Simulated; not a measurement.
# La2Ru2As2O2, PBE with spin-orbit coupling: a self-consistent calculation at fixed positions

Program: an electronic-structure code (development build), plane waves with its own PAW datasets. The cell is a known structure type with other elements put in, at an estimated volume. It was generated, and needn't be a real material.

## Input

Lengths are in Å, energies in eV and positions fractional. Keys for the starting density, mixing and convergence are left out.

```yaml
crystal:
  lattice:
    - [4.125141, 0.0, 0.0]
    - [0.0, 4.125141, 0.0]
    - [0.0, 0.0, 8.935438]
  atoms:
    - { symbol: La, position: [0.25, 0.25, 0.14154] }
    - { symbol: La, position: [0.75, 0.75, 0.85846] }
    - { symbol: Ru, position: [0.75, 0.25, 0.5], spin: 2, spin_axis: [0.0, 0.0, 1.0] }
    - { symbol: Ru, position: [0.25, 0.75, 0.5], spin: 2, spin_axis: [0.0, 0.0, 1.0] }
    - { symbol: As, position: [0.25, 0.25, 0.6512] }
    - { symbol: As, position: [0.75, 0.75, 0.3488] }
    - { symbol: O, position: [0.75, 0.25, 0.0] }
    - { symbol: O, position: [0.25, 0.75, 0.0] }
kpoints:
  mp_grid: { grid: [4, 4, 2], shift: [0.0, 0.0, 0.5] }
magnetization:
  noncollinear: true
  spin_orbit: true
scf:
  occupations: { method: fermi_dirac }
hamiltonian:
  pseudopotentials: { kind: paw_fr }
  xc: pbe
basis:
  ecutwfc: 420
```

## Result

- Free energy: -35128.9835 eV per cell, -4391.1229 eV per atom (its zero depends on the PAW datasets)
- Energy extrapolated to zero smearing: -35128.9603 eV per cell
- Valence electrons: 96
- k-points at the start of the run: 6
- Spin: spinor wavefunctions, with every site's spin moment under 0.01 μB

Electrons near each atom are the smooth valence density's integral over a sphere (radii in Å: La 1.40, Ru 1.40, As 1.40, O 0.95). The spheres may overlap, only waves up to 11 Å⁻¹ are summed, and the values aren't ionic charges.

| Atom | Electrons |
|---|---|
| La 1 | 8.21 |
| La 2 | 8.21 |
| Ru 3 | 15.28 |
| Ru 4 | 15.28 |
| As 5 | 14.41 |
| As 6 | 14.41 |
| O 7 | 5.67 |
| O 8 | 5.67 |

Long-wave Fourier components of the smooth valence density, as its integral over the cell times exp(-iG·r), in electrons:

| h k l | d, Å | Re | Im |
|---|---|---|---|
| 0 0 1 | 8.935 | -22.9 | 0.00 |
| 0 0 2 | 4.468 | 25.3 | 0.00 |
| 0 1 1 | 3.745 | 10.0 | 0.00 |
| 0 1 -1 | 3.745 | -10.0 | 0.00 |
| 1 0 1 | 3.745 | 10.0 | 0.00 |
| 1 0 -1 | 3.745 | -10.0 | 0.00 |
| 0 1 2 | 3.031 | -27.1 | 0.00 |
| 0 1 -2 | 3.031 | 27.1 | 0.00 |
| 1 0 2 | 3.031 | -27.1 | 0.00 |
| 1 0 -2 | 3.031 | 27.1 | 0.00 |
| 0 0 3 | 2.978 | 2.10 | 0.00 |
| 1 1 0 | 2.917 | 0.33 | 0.00 |
| 1 -1 0 | 2.917 | -0.33 | 0.00 |
| 1 1 1 | 2.773 | -2.64 | 0.00 |

This state isn't known to be the ground state.
